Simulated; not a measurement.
# LuSrS2, PBE: a self-consistent calculation at fixed positions

Program: an electronic-structure code (development build), plane waves with its own PAW datasets. The cell is a known structure type with other elements put in, then strained and with its atoms displaced. It was generated, and needn't be a real material.

## Input

Lengths are in Å, energies in eV and positions fractional. Keys for the starting density, mixing and convergence are left out.

```yaml
crystal:
  lattice:
    - [4.04962, 0.06899, 0.022244]
    - [-1.965063, 3.491366, -0.083915]
    - [-0.002005, -2.493509, 6.947644]
  atoms:
    - { symbol: Lu, position: [0.477283, 0.982304, 0.491091] }
    - { symbol: Sr, position: [0.053095, 0.033251, 0.989569] }
    - { symbol: S, position: [0.220305, 0.486554, 0.727312] }
    - { symbol: S, position: [0.734588, 0.48207, 0.266458] }
kpoints:
  mp_grid: { grid: [5, 6, 3], shift: [0.5, 0.0, 0.5] }
magnetization:
  spin_polarized: false
scf:
  occupations: { method: cold, width: 0.1128 }
  lower_state_search: "off"
hamiltonian:
  pseudopotentials: { kind: paw }
  xc: pbe
basis:
  ecutwfc: 420
```

## Result

- Free energy: -20088.2955 eV per cell, -5022.0739 eV per atom (its zero depends on the PAW datasets)
- Energy extrapolated to zero smearing: -20088.2942 eV per cell
- Valence electrons: 47
- k-points at the start of the run: 46
- Spin: not polarised

Electrons near each atom are the smooth valence density's integral over a sphere (radii in Å: Lu 1.40, Sr 1.40, S 1.32). The spheres may overlap, only waves up to 11 Å⁻¹ are summed, and the values aren't ionic charges.

| Atom | Electrons |
|---|---|
| Lu 1 | 22.77 |
| Sr 2 | 8.12 |
| S 3 | 5.39 |
| S 4 | 5.39 |

Long-wave Fourier components of the smooth valence density, as its integral over the cell times exp(-iG·r), in electrons:

| h k l | d, Å | Re | Im |
|---|---|---|---|
| 0 0 1 | 6.894 | -15.8 | -0.76 |
| 1 0 0 | 3.505 | -12.9 | -4.41 |
| 0 1 -1 | 3.496 | -12.4 | -2.45 |
| 0 0 2 | 3.447 | 17.2 | 2.53 |
| 1 -1 0 | 3.394 | -13.4 | -1.25 |
| 1 0 -1 | 3.379 | 16.7 | -1.28 |
| 1 -1 1 | 3.311 | 17.1 | 0.89 |
| 0 1 0 | 3.292 | 16.8 | 0.31 |
| 0 1 -2 | 2.969 | 26.5 | -1.24 |
| 1 0 1 | 2.920 | 25.8 | 2.96 |
| 1 -1 -1 | 2.835 | 25.5 | -1.09 |
| 1 0 -2 | 2.714 | -11.6 | -2.25 |
| 1 -1 2 | 2.694 | -10.6 | -2.17 |
| 0 1 1 | 2.628 | -11.3 | -3.15 |

This state isn't known to be the ground state.
